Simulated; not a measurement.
# Nb2P2C2, a composed functional: a self-consistent calculation at fixed positions

Program: an electronic-structure code (development build), plane waves with its own PAW datasets. The cell is a known structure type with other elements put in, at an estimated volume. It was generated, and needn't be a real material.

## Input

Lengths are in Å, energies in eV and positions fractional. Keys for the starting density, mixing and convergence are left out.

```yaml
crystal:
  lattice:
    - [0.0, 0.0, 4.305946]
    - [3.092136, 0.0, 0.0]
    - [1.546068, 5.506359, -2.152973]
  atoms:
    - { symbol: Nb, position: [0.6188, 0.8812, 0.2376] }
    - { symbol: Nb, position: [0.3812, 0.1188, 0.7624] }
    - { symbol: P, position: [0.221, 0.5, 0.0] }
    - { symbol: P, position: [0.779, 0.5, 0.0] }
    - { symbol: C, position: [0.211, 0.789, 0.422] }
    - { symbol: C, position: [0.789, 0.211, 0.578] }
kpoints:
  mp_grid: { grid: [5, 6, 3], shift: [0.5, 0.5, 0.0] }
magnetization:
  spin_polarized: false
scf:
  occupations: { method: cold, width: 0.1544 }
  lower_state_search: "off"
hamiltonian:
  pseudopotentials: { kind: paw }
  xc:
    exchange: { pbe: { weight: 1.0, kappa: 0.927, mu: 0.1552 } }
    correlation: lyp
basis:
  ecutwfc: 420
```

## Result

- Free energy: -10996.9438 eV per cell, -1832.8240 eV per atom (its zero depends on the PAW datasets)
- Energy extrapolated to zero smearing: -10996.9424 eV per cell
- Valence electrons: 44
- k-points at the start of the run: 45
- Spin: not polarised

Electrons near each atom are the smooth valence density's integral over a sphere (radii in Å: Nb 1.40, P 1.39, C 1.06). The spheres may overlap, only waves up to 11 Å⁻¹ are summed, and the values aren't ionic charges.

| Atom | Electrons |
|---|---|
| Nb 1 | 12.03 |
| Nb 2 | 12.03 |
| P 3 | 5.92 |
| P 4 | 5.92 |
| C 5 | 3.43 |
| C 6 | 3.43 |

Long-wave Fourier components of the smooth valence density, as its integral over the cell times exp(-iG·r), in electrons:

| h k l | d, Å | Re | Im |
|---|---|---|---|
| 0 0 1 | 5.506 | 3.04 | 0.00 |
| 1 0 0 | 4.010 | -10.6 | 0.00 |
| 1 0 -1 | 4.010 | -10.6 | 0.00 |
| 0 1 0 | 2.977 | 7.46 | 0.00 |
| 0 1 1 | 2.977 | 7.46 | 0.00 |
| 1 0 1 | 2.793 | 5.33 | 0.00 |
| 1 0 -2 | 2.793 | 5.33 | 0.00 |
| 0 0 2 | 2.753 | -6.87 | 0.00 |
| 1 1 0 | 2.512 | -7.66 | 0.00 |
| 1 -1 -1 | 2.512 | -7.66 | 0.00 |
| 0 1 2 | 2.365 | -10.2 | 0.00 |
| 0 1 -1 | 2.365 | -10.2 | 0.00 |
| 1 1 1 | 2.285 | -3.80 | 0.00 |
| 1 1 -1 | 2.285 | -3.81 | 0.00 |

This state isn't known to be the ground state.
